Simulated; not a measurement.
# Sr3P2O8, r2SCAN: a self-consistent calculation at fixed positions

Program: an electronic-structure code (development build), plane waves with its own PAW datasets. The cell is a crystal's, with a point defect. It was generated, and needn't be a real material. It carries a charge of +1 e.

## Input

Lengths are in Å, energies in eV and positions fractional. Keys for the starting density, mixing and convergence are left out.

```yaml
crystal:
  lattice:
    - [2.693727, 4.762598, -0.047379]
    - [-2.776661, 4.81048, 0.047354]
    - [-0.088316, -3.191044, 6.584261]
  atoms:
    - { symbol: Sr, position: [0.997445, 0.00427, 0.002326] }
    - { symbol: Sr, position: [0.791009, 0.790248, 0.379489] }
    - { symbol: Sr, position: [0.202899, 0.213842, 0.620534] }
    - { symbol: P, position: [0.595316, 0.594172, 0.783292] }
    - { symbol: O, position: [0.407871, 0.411295, 0.222869] }
    - { symbol: O, position: [0.676584, 0.671164, 0.010887] }
    - { symbol: O, position: [0.326996, 0.327006, 0.983276] }
    - { symbol: O, position: [0.719469, 0.253477, 0.694365] }
    - { symbol: O, position: [0.71856, 0.723061, 0.697812] }
    - { symbol: O, position: [0.25037, 0.721568, 0.696356] }
    - { symbol: O, position: [0.276576, 0.748944, 0.296943] }
    - { symbol: O, position: [0.736694, 0.285168, 0.303371] }
    - { symbol: P, position: [0.270262, 0.27776, 0.298836] }
kpoints:
  mp_grid: { grid: [4, 4, 3], shift: [0.5, 0.0, 0.5] }
magnetization:
  spin_polarized: true
scf:
  occupations: { method: gaussian, width: 0.0943 }
hamiltonian:
  pseudopotentials: { kind: paw }
  xc: r2scan
total_charge: 1
basis:
  ecutwfc: 500
```

## Result

- Free energy: -16740.1491 eV per cell, -1287.7038 eV per atom (its zero depends on the PAW datasets)
- Energy extrapolated to zero smearing: -16740.1472 eV per cell
- Valence electrons: 87
- k-points at the start of the run: 24
- Spin: collinear
- Total spin moment of the cell: about 1.0 μB

Electrons near each atom are the smooth valence density's integral over a sphere (radii in Å: Sr 1.40, P 1.39, O 0.95). The spheres may overlap, only waves up to 11 Å⁻¹ are summed, and the values aren't ionic charges. The spin moments are the program's own, from other spheres that don't overlap.

| Atom | Electrons | Spin moment, μB |
|---|---|---|
| Sr 1 | 8.05 | 0.04 |
| Sr 2 | 8.09 | 0.01 |
| Sr 3 | 8.04 | 0.01 |
| P 4 | 9.21 | 0.00 |
| O 5 | 5.79 | -0.05 |
| O 6 | 5.92 | 0.02 |
| O 7 | 5.47 | 0.10 |
| O 8 | 5.82 | 0.04 |
| O 9 | 5.86 | 0.01 |
| O 10 | 5.86 | 0.03 |
| O 11 | 5.52 | -0.11 |
| O 12 | 5.58 | 0.04 |
| P 13 | 5.35 | 0.17 |

Long-wave Fourier components of the smooth valence density, as the integral over the cell of the density times exp(-iG·r), in electrons:

| h k l | d, Å | Re | Im |
|---|---|---|---|
| 0 0 1 | 6.581 | -1.00 | 0.18 |
| 0 1 0 | 4.681 | -5.37 | 1.35 |
| 1 1 -1 | 4.652 | -4.78 | 3.13 |
| 1 0 0 | 4.552 | -4.74 | 1.53 |
| 1 1 0 | 4.306 | 5.14 | 0.91 |
| 1 0 -1 | 4.304 | 1.62 | -2.35 |
| 0 1 -1 | 4.254 | 1.39 | -2.07 |
| 0 1 1 | 3.488 | -2.67 | 0.57 |
| 1 1 -2 | 3.437 | -8.36 | -1.76 |
| 1 0 1 | 3.358 | -3.08 | 0.52 |
| 0 0 2 | 3.291 | -11.0 | -2.88 |
| 1 0 -2 | 3.073 | 13.0 | -0.65 |
| 1 1 1 | 3.045 | 8.93 | -2.96 |
| 0 1 -2 | 3.001 | 12.1 | -1.92 |

This state isn't known to be the ground state.
